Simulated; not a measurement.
# Si2CdSe4, a composed functional: a self-consistent calculation at fixed positions

Program: an electronic-structure code (development build), plane waves with its own PAW datasets. The cell is a known structure type with other elements put in, at an estimated volume, with no exact symmetry. It was generated, and needn't be a real material.

## Input

Lengths are in Å, energies in eV and positions fractional. Keys for the starting density, mixing and convergence are left out.

```yaml
crystal:
  lattice:
    - [-0.05810228, 5.61742907, 0.01136454]
    - [5.74667765, -0.05810228, -0.04103321]
    - [2.88135454, 2.76939775, -5.16803483]
  atoms:
    - { symbol: Si, position: [0.490788, 0.492153, 0.007634] }
    - { symbol: Si, position: [0.764129, 0.26144, 0.502635] }
    - { symbol: Cd, position: [0.985148, 0.972762, 0.016116] }
    - { symbol: Se, position: [0.363897, 0.380276, 0.727898] }
    - { symbol: Se, position: [0.567317, 0.13209, 0.267501] }
    - { symbol: Se, position: [0.859808, 0.848656, 0.756684] }
    - { symbol: Se, position: [0.130543, 0.586095, 0.277343] }
kpoints:
  mp_grid: { grid: [4, 4, 4], shift: [0.0, 0.5, 0.5] }
magnetization:
  spin_polarized: false
scf:
  occupations: { method: fermi_dirac }
  lower_state_search: "off"
hamiltonian:
  pseudopotentials: { kind: paw }
  xc: { exchange: r2scan, correlation: pbesol }
basis:
  ecutwfc: 500
```

## Result

- Free energy: -31495.8211 eV per cell, -4499.4030 eV per atom (its zero depends on the PAW datasets)
- Energy extrapolated to zero smearing: -31495.7446 eV per cell
- Valence electrons: 92
- k-points at the start of the run: 32
- Spin: not polarised

Electrons near each atom are the smooth valence density's integral over a sphere (radii in Å: Si 1.40, Cd 1.40, Se 1.40). The spheres may overlap, only waves up to 11 Å⁻¹ are summed, and the values aren't ionic charges.

| Atom | Electrons |
|---|---|
| Si 1 | 3.57 |
| Si 2 | 3.46 |
| Cd 3 | 18.92 |
| Se 4 | 15.15 |
| Se 5 | 15.20 |
| Se 6 | 15.28 |
| Se 7 | 15.35 |

Long-wave Fourier components of the smooth valence density, as its integral over the cell times exp(-iG·r), in electrons:

| h k l | d, Å | Re | Im |
|---|---|---|---|
| 0 0 1 | 5.153 | 11.8 | -1.62 |
| 0 1 1 | 5.049 | 12.5 | 5.63 |
| 0 1 0 | 4.988 | 9.60 | -0.91 |
| 1 0 0 | 4.940 | 11.2 | -0.41 |
| 1 0 1 | 4.924 | 11.1 | 3.54 |
| 1 -1 0 | 4.058 | 17.0 | -2.34 |
| 1 1 1 | 3.976 | 15.5 | 1.07 |
| 1 -1 -1 | 3.208 | 20.1 | -43.6 |
| 1 -1 1 | 3.168 | 16.2 | 40.6 |
| 1 1 2 | 3.159 | 21.2 | -43.5 |
| 1 1 0 | 3.137 | 6.45 | 47.4 |
| 0 1 2 | 2.967 | 12.4 | 0.79 |
| 1 0 -1 | 2.936 | 16.7 | 1.61 |
| 0 1 -1 | 2.930 | 18.0 | 5.29 |

This state isn't known to be the ground state.
